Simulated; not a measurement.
# PbO8V6, a composed functional: a self-consistent calculation at fixed positions

Program: an electronic-structure code (development build), plane waves with its own PAW datasets. The cell is a known structure type with other elements put in, at an estimated volume. It was generated, and needn't be a real material.

## Input

Lengths are in Å, energies in eV and positions fractional. Keys for the starting density, mixing and convergence are left out.

```yaml
crystal:
  lattice:
    - [0.0, 4.3805039, 4.3805039]
    - [4.3805039, 0.0, 4.3805039]
    - [4.3805039, 4.3805039, 0.0]
  atoms:
    - { symbol: Pb, position: [0.0, 0.0, 0.0] }
    - { symbol: O, position: [0.748, 0.252, 0.252] }
    - { symbol: O, position: [0.252, 0.748, 0.252] }
    - { symbol: O, position: [0.252, 0.748, 0.748] }
    - { symbol: O, position: [0.748, 0.252, 0.748] }
    - { symbol: O, position: [0.252, 0.252, 0.748] }
    - { symbol: O, position: [0.748, 0.748, 0.252] }
    - { symbol: O, position: [0.25, 0.25, 0.25] }
    - { symbol: O, position: [0.75, 0.75, 0.75] }
    - { symbol: V, position: [0.5, 0.0, 0.0] }
    - { symbol: V, position: [0.5, 0.0, 0.5] }
    - { symbol: V, position: [0.0, 0.5, 0.5] }
    - { symbol: V, position: [0.0, 0.5, 0.0] }
    - { symbol: V, position: [0.5, 0.5, 0.0] }
    - { symbol: V, position: [0.0, 0.0, 0.5] }
kpoints:
  mp_grid: { grid: [4, 4, 4], shift: [0.0, 0.0, 0.0] }
magnetization:
  spin_polarized: false
scf:
  occupations: { method: cold, width: 0.0335 }
  lower_state_search: "off"
hamiltonian:
  pseudopotentials: { kind: paw }
  xc:
    exchange: { pbe: { weight: 1.0, kappa: 0.658, mu: 0.1454 } }
    correlation: lyp
basis:
  ecutwfc: 420
```

## Result

- Free energy: -33582.7738 eV per cell, -2238.8516 eV per atom (its zero depends on the PAW datasets)
- Energy extrapolated to zero smearing: -33582.7725 eV per cell
- Valence electrons: 140
- k-points at the start of the run: 8
- Spin: not polarised

Electrons near each atom are the smooth valence density's integral over a sphere (radii in Å: Pb 1.40, O 0.95, V 1.40). The spheres may overlap, only waves up to 11 Å⁻¹ are summed, and the values aren't ionic charges.

| Atom | Electrons |
|---|---|
| Pb 1 | 12.53 |
| O 2 | 5.65 |
| O 3 | 5.65 |
| O 4 | 5.65 |
| O 5 | 5.65 |
| O 6 | 5.65 |
| O 7 | 5.65 |
| O 8 | 5.68 |
| O 9 | 5.68 |
| V 10 | 12.18 |
| V 11 | 12.18 |
| V 12 | 12.18 |
| V 13 | 12.18 |
| V 14 | 12.18 |
| V 15 | 12.18 |

Long-wave Fourier components of the smooth valence density, as its integral over the cell times exp(-iG·r), in electrons:

| h k l | d, Å | Re | Im |
|---|---|---|---|
| 0 0 1 | 5.058 | 10.3 | 0.00 |
| 0 1 0 | 5.058 | 10.3 | 0.00 |
| 1 0 0 | 5.058 | 10.3 | 0.00 |
| 1 1 1 | 5.058 | 10.3 | 0.00 |
| 0 1 1 | 4.380 | -10.2 | 0.00 |
| 1 0 1 | 4.380 | -10.2 | 0.00 |
| 1 1 0 | 4.380 | -10.2 | 0.00 |
| 0 1 -1 | 3.098 | -9.22 | 0.00 |
| 1 0 -1 | 3.098 | -9.22 | 0.00 |
| 1 1 2 | 3.098 | -9.22 | 0.00 |
| 1 2 1 | 3.098 | -9.22 | 0.00 |
| 1 -1 0 | 3.098 | -9.22 | 0.00 |
| 2 1 1 | 3.098 | -9.22 | 0.00 |
| 0 1 2 | 2.642 | 6.56 | 0.00 |

This state isn't known to be the ground state.
